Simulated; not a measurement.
# Ba4Sb4Co2, r2SCAN: a self-consistent calculation at fixed positions

Program: an electronic-structure code (development build), plane waves with its own PAW datasets. The cell is a known structure type with other elements put in, then strained and with its atoms displaced. It was generated, and needn't be a real material.

## Input

Lengths are in Å, energies in eV and positions fractional. Keys for the starting density, mixing and convergence are left out.

```yaml
crystal:
  lattice:
    - [0.014197, 0.053888, 7.034359]
    - [7.192734, -3.575131, 3.503751]
    - [7.180359, 3.578711, -3.474922]
  atoms:
    - { symbol: Ba, position: [0.274263, 0.077566, 0.67581] }
    - { symbol: Ba, position: [0.723531, 0.955209, 0.282465] }
    - { symbol: Ba, position: [0.135394, 0.714139, 0.025215] }
    - { symbol: Ba, position: [0.842524, 0.348013, 0.925023] }
    - { symbol: Sb, position: [0.360722, 0.765409, 0.417356] }
    - { symbol: Sb, position: [0.728369, 0.205157, 0.581982] }
    - { symbol: Sb, position: [0.198275, 0.407377, 0.80932] }
    - { symbol: Sb, position: [0.828998, 0.548945, 0.236514] }
    - { symbol: Co, position: [0.225044, 0.539564, 0.486059] }
    - { symbol: Co, position: [0.693914, 0.528902, 0.474945] }
kpoints:
  mp_grid: { grid: [4, 3, 3], shift: [0.5, 0.5, 0.0] }
magnetization:
  spin_polarized: false
scf:
  occupations: { method: fermi_dirac }
  lower_state_search: "off"
hamiltonian:
  pseudopotentials: { kind: paw }
  xc: r2scan
basis:
  ecutwfc: 500
```

## Result

- Free energy: -60122.0645 eV per cell, -6012.2065 eV per atom (its zero depends on the PAW datasets)
- Energy extrapolated to zero smearing: -60121.8886 eV per cell
- Valence electrons: 134
- k-points at the start of the run: 18
- Spin: not polarised

Electrons near each atom are the smooth valence density's integral over a sphere (radii in Å: Ba 1.40, Sb 1.40, Co 1.39). The spheres may overlap, only waves up to 11 Å⁻¹ are summed, and the values aren't ionic charges.

| Atom | Electrons |
|---|---|
| Ba 1 | 7.38 |
| Ba 2 | 7.36 |
| Ba 3 | 7.33 |
| Ba 4 | 7.38 |
| Sb 5 | 13.50 |
| Sb 6 | 13.19 |
| Sb 7 | 13.17 |
| Sb 8 | 13.19 |
| Co 9 | 16.40 |
| Co 10 | 16.97 |

Long-wave Fourier components of the smooth valence density, as its integral over the cell times exp(-iG·r), in electrons:

| h k l | d, Å | Re | Im |
|---|---|---|---|
| 0 1 1 | 7.186 | 45.6 | -2.06 |
| 0 0 1 | 6.444 | -39.3 | -3.17 |
| 0 1 0 | 6.441 | -41.9 | 3.61 |
| 1 1 0 | 6.328 | 4.94 | -5.00 |
| 1 0 -1 | 6.308 | 0.32 | -6.37 |
| 1 0 0 | 5.073 | 3.21 | 1.66 |
| 1 1 -1 | 4.995 | -7.83 | 5.54 |
| 1 1 1 | 4.151 | -26.4 | 5.60 |
| 1 -1 -1 | 4.138 | 16.6 | -8.75 |
| 1 2 0 | 4.107 | 13.8 | 8.40 |
| 1 0 -2 | 4.097 | -21.3 | -1.71 |
| 0 1 2 | 3.991 | -30.3 | -7.01 |
| 0 2 1 | 3.989 | -23.1 | 12.8 |
| 1 2 1 | 3.967 | 9.30 | 1.68 |

This state isn't known to be the ground state.
